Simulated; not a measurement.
# Rb2O6C6, a composed functional: a self-consistent calculation at fixed positions

Program: an electronic-structure code (development build), plane waves with its own PAW datasets. The cell is strained, with displaced atoms. It was generated, and needn't be a real material.

## Input

Lengths are in Å, energies in eV and positions fractional. Keys for the starting density, mixing and convergence are left out.

```yaml
crystal:
  lattice:
    - [6.221694, 4.128245, -0.009602]
    - [6.215655, -4.119194, -0.000314]
    - [0.453679, 0.004479, -3.685982]
  atoms:
    - { symbol: Rb, position: [0.664393, 0.649079, 0.895194] }
    - { symbol: Rb, position: [0.35022, 0.345393, 0.053677] }
    - { symbol: O, position: [0.315362, 0.690032, 0.491112] }
    - { symbol: O, position: [0.670372, 0.336209, 0.471492] }
    - { symbol: O, position: [0.328671, 0.999427, 0.729485] }
    - { symbol: O, position: [0.003195, 0.671623, 0.252679] }
    - { symbol: O, position: [0.672757, 0.989814, 0.261984] }
    - { symbol: O, position: [0.005323, 0.333315, 0.730099] }
    - { symbol: C, position: [0.161021, 0.823605, 0.503593] }
    - { symbol: C, position: [0.820922, 0.187686, 0.487878] }
    - { symbol: C, position: [0.188817, 0.005844, 0.627399] }
    - { symbol: C, position: [0.98642, 0.834654, 0.400467] }
    - { symbol: C, position: [0.822673, 0.989583, 0.377006] }
    - { symbol: C, position: [0.993659, 0.186066, 0.632195] }
kpoints:
  mp_grid: { grid: [3, 3, 5], shift: [0.5, 0.0, 0.0] }
magnetization:
  spin_polarized: false
scf:
  occupations: { method: fermi_dirac }
  lower_state_search: "off"
hamiltonian:
  pseudopotentials: { kind: paw }
  xc: { exchange: r2scan, correlation: pbe }
basis:
  ecutwfc: 500
```

## Result

- Free energy: -11473.8648 eV per cell, -819.5618 eV per atom (its zero depends on the PAW datasets)
- Energy extrapolated to zero smearing: -11473.8626 eV per cell
- Valence electrons: 78
- k-points at the start of the run: 23
- Spin: not polarised

Electrons near each atom are the smooth valence density's integral over a sphere (radii in Å: Rb 1.40, O 0.95, C 1.06). The spheres may overlap, only waves up to 11 Å⁻¹ are summed, and the values aren't ionic charges.

| Atom | Electrons |
|---|---|
| Rb 1 | 7.48 |
| Rb 2 | 7.48 |
| O 3 | 6.07 |
| O 4 | 5.99 |
| O 5 | 6.16 |
| O 6 | 5.83 |
| O 7 | 5.99 |
| O 8 | 5.99 |
| C 9 | 5.47 |
| C 10 | 5.15 |
| C 11 | 5.52 |
| C 12 | 5.30 |
| C 13 | 5.37 |
| C 14 | 5.22 |

Long-wave Fourier components of the smooth valence density, as its integral over the cell times exp(-iG·r), in electrons:

| h k l | d, Å | Re | Im |
|---|---|---|---|
| 1 0 0 | 6.861 | 6.03 | 0.47 |
| 0 1 0 | 6.854 | 5.13 | 0.63 |
| 1 1 0 | 6.171 | 7.00 | 0.02 |
| 1 -1 0 | 4.124 | -2.46 | -1.37 |
| 0 0 1 | 3.686 | -15.6 | 0.48 |
| 2 1 0 | 3.683 | -2.92 | -0.01 |
| 1 2 0 | 3.680 | -4.23 | 0.63 |
| 2 0 0 | 3.431 | -6.13 | -0.11 |
| 0 2 0 | 3.427 | -5.48 | 2.37 |
| 1 1 1 | 3.351 | 7.36 | -0.45 |
| 1 0 1 | 3.346 | 0.48 | -0.13 |
| 0 1 1 | 3.340 | -1.09 | -1.31 |
| 0 1 -1 | 3.160 | -15.1 | -0.43 |
| 1 0 -1 | 3.156 | -16.0 | -0.35 |

This state isn't known to be the ground state.
